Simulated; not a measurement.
# SeRb2Cl6, PBE: a self-consistent calculation at fixed positions

Program: an electronic-structure code (development build), plane waves with its own PAW datasets. The cell is a known structure type with other elements put in, at an estimated volume. It was generated, and needn't be a real material.

## Input

Lengths are in Å, energies in eV and positions fractional. Keys for the starting density, mixing and convergence are left out.

```yaml
crystal:
  lattice:
    - [0.0, 5.206184, 5.206184]
    - [5.206184, 0.0, 5.206184]
    - [5.206184, 5.206184, 0.0]
  atoms:
    - { symbol: Se, position: [0.0, 0.0, 0.0] }
    - { symbol: Rb, position: [0.25, 0.25, 0.25] }
    - { symbol: Rb, position: [0.75, 0.75, 0.75] }
    - { symbol: Cl, position: [0.765, 0.235, 0.235] }
    - { symbol: Cl, position: [0.235, 0.765, 0.235] }
    - { symbol: Cl, position: [0.235, 0.765, 0.765] }
    - { symbol: Cl, position: [0.765, 0.235, 0.765] }
    - { symbol: Cl, position: [0.235, 0.235, 0.765] }
    - { symbol: Cl, position: [0.765, 0.765, 0.235] }
kpoints:
  mp_grid: { grid: [3, 3, 3], shift: [0.0, 0.0, 0.0] }
magnetization:
  spin_polarized: false
scf:
  occupations: { method: cold, width: 0.1726 }
  lower_state_search: "off"
hamiltonian:
  pseudopotentials: { kind: paw }
  xc: pbe
basis:
  ecutwfc: 420
```

## Result

- Free energy: -18491.0290 eV per cell, -2054.5588 eV per atom (its zero depends on the PAW datasets)
- Energy extrapolated to zero smearing: -18491.0290 eV per cell
- Valence electrons: 76
- k-points at the start of the run: 4
- Spin: not polarised

Electrons near each atom are the smooth valence density's integral over a sphere (radii in Å: Se 1.40, Rb 1.40, Cl 1.28). The spheres may overlap, only waves up to 11 Å⁻¹ are summed, and the values aren't ionic charges.

| Atom | Electrons |
|---|---|
| Se 1 | 14.73 |
| Rb 2 | 7.41 |
| Rb 3 | 7.41 |
| Cl 4 | 6.16 |
| Cl 5 | 6.16 |
| Cl 6 | 6.16 |
| Cl 7 | 6.16 |
| Cl 8 | 6.16 |
| Cl 9 | 6.16 |

Long-wave Fourier components of the smooth valence density, as its integral over the cell times exp(-iG·r), in electrons:

| h k l | d, Å | Re | Im |
|---|---|---|---|
| 0 1 0 | 6.012 | 17.4 | 0.00 |
| 1 0 0 | 6.012 | 17.4 | 0.00 |
| 1 1 1 | 6.012 | 17.4 | 0.00 |
| 0 0 1 | 6.012 | 17.4 | 0.00 |
| 0 1 1 | 5.206 | 11.7 | 0.00 |
| 1 0 1 | 5.206 | 11.7 | 0.00 |
| 1 1 0 | 5.206 | 11.7 | 0.00 |
| 1 1 2 | 3.681 | 13.5 | 0.00 |
| 1 -1 0 | 3.681 | 13.5 | 0.00 |
| 0 1 -1 | 3.681 | 13.5 | 0.00 |
| 1 0 -1 | 3.681 | 13.5 | 0.00 |
| 1 2 1 | 3.681 | 13.5 | 0.00 |
| 2 1 1 | 3.681 | 13.5 | 0.00 |
| 0 2 1 | 3.139 | 10.2 | 0.00 |

This state isn't known to be the ground state.
